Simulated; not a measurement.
# Li2Be2Ga2O6, a composed functional: a self-consistent calculation at fixed positions

Program: an electronic-structure code (development build), plane waves with its own PAW datasets. The cell is a known structure type with other elements put in, at an estimated volume. It was generated, and needn't be a real material.

## Input

Lengths are in Å, energies in eV and positions fractional. Keys for the starting density, mixing and convergence are left out.

```yaml
crystal:
  lattice:
    - [5.001755, 0.0, 0.0]
    - [2.454807, 4.43223, 0.0]
    - [1.968233, 1.612909, 5.842647]
  atoms:
    - { symbol: Li, position: [0.7419, 0.1288, 0.1632] }
    - { symbol: Li, position: [0.2581, 0.8712, 0.8368] }
    - { symbol: Be, position: [0.3572, 0.7275, 0.3424] }
    - { symbol: Be, position: [0.6428, 0.2725, 0.6576] }
    - { symbol: Ga, position: [0.0705, 0.403, 0.2692] }
    - { symbol: Ga, position: [0.9295, 0.597, 0.7308] }
    - { symbol: O, position: [0.1246, 0.688, 0.20826] }
    - { symbol: O, position: [0.8754, 0.312, 0.79174] }
    - { symbol: O, position: [0.3294, 0.0983, 0.2598] }
    - { symbol: O, position: [0.6706, 0.9017, 0.7402] }
    - { symbol: O, position: [0.2565, 0.5768, 0.66029] }
    - { symbol: O, position: [0.7435, 0.4232, 0.33971] }
kpoints:
  mp_grid: { grid: [4, 4, 3], shift: [0.5, 0.0, 0.5] }
magnetization:
  spin_polarized: false
scf:
  occupations: { method: fermi_dirac, width: 0.0948 }
  lower_state_search: "off"
hamiltonian:
  pseudopotentials: { kind: paw }
  xc: { exchange: rpw86, correlation: pbe }
basis:
  ecutwfc: 420
```

## Result

- Free energy: -11664.3102 eV per cell, -972.0259 eV per atom (its zero depends on the PAW datasets)
- Energy extrapolated to zero smearing: -11664.3102 eV per cell
- Valence electrons: 72
- k-points at the start of the run: 24
- Spin: not polarised

Electrons near each atom are the smooth valence density's integral over a sphere (radii in Å: Li 1.40, Be 1.31, Ga 1.40, O 0.95). The spheres may overlap, only waves up to 11 Å⁻¹ are summed, and the values aren't ionic charges.

| Atom | Electrons |
|---|---|
| Li 1 | 2.98 |
| Li 2 | 2.98 |
| Be 3 | 2.94 |
| Be 4 | 2.94 |
| Ga 5 | 17.19 |
| Ga 6 | 17.19 |
| O 7 | 6.04 |
| O 8 | 6.04 |
| O 9 | 6.08 |
| O 10 | 6.08 |
| O 11 | 6.02 |
| O 12 | 6.02 |

Long-wave Fourier components of the smooth valence density, as its integral over the cell times exp(-iG·r), in electrons:

| h k l | d, Å | Re | Im |
|---|---|---|---|
| 0 0 1 | 5.843 | -5.44 | 0.00 |
| 1 0 0 | 4.320 | 19.4 | 0.00 |
| 0 1 0 | 4.272 | -18.9 | 0.00 |
| 1 1 1 | 4.139 | -2.38 | 0.00 |
| 0 1 1 | 3.992 | -6.50 | 0.00 |
| 1 1 0 | 3.985 | -15.8 | 0.00 |
| 1 0 1 | 3.772 | -12.6 | 0.00 |
| 1 0 -1 | 3.236 | 12.8 | 0.00 |
| 0 1 -1 | 3.080 | 18.9 | 0.00 |
| 1 1 2 | 2.984 | 34.3 | 0.00 |
| 0 0 2 | 2.921 | -40.1 | 0.00 |
| 1 1 -1 | 2.815 | 5.40 | 0.00 |
| 0 1 2 | 2.781 | 19.6 | 0.00 |
| 1 0 2 | 2.621 | -19.9 | 0.00 |

This state isn't known to be the ground state.
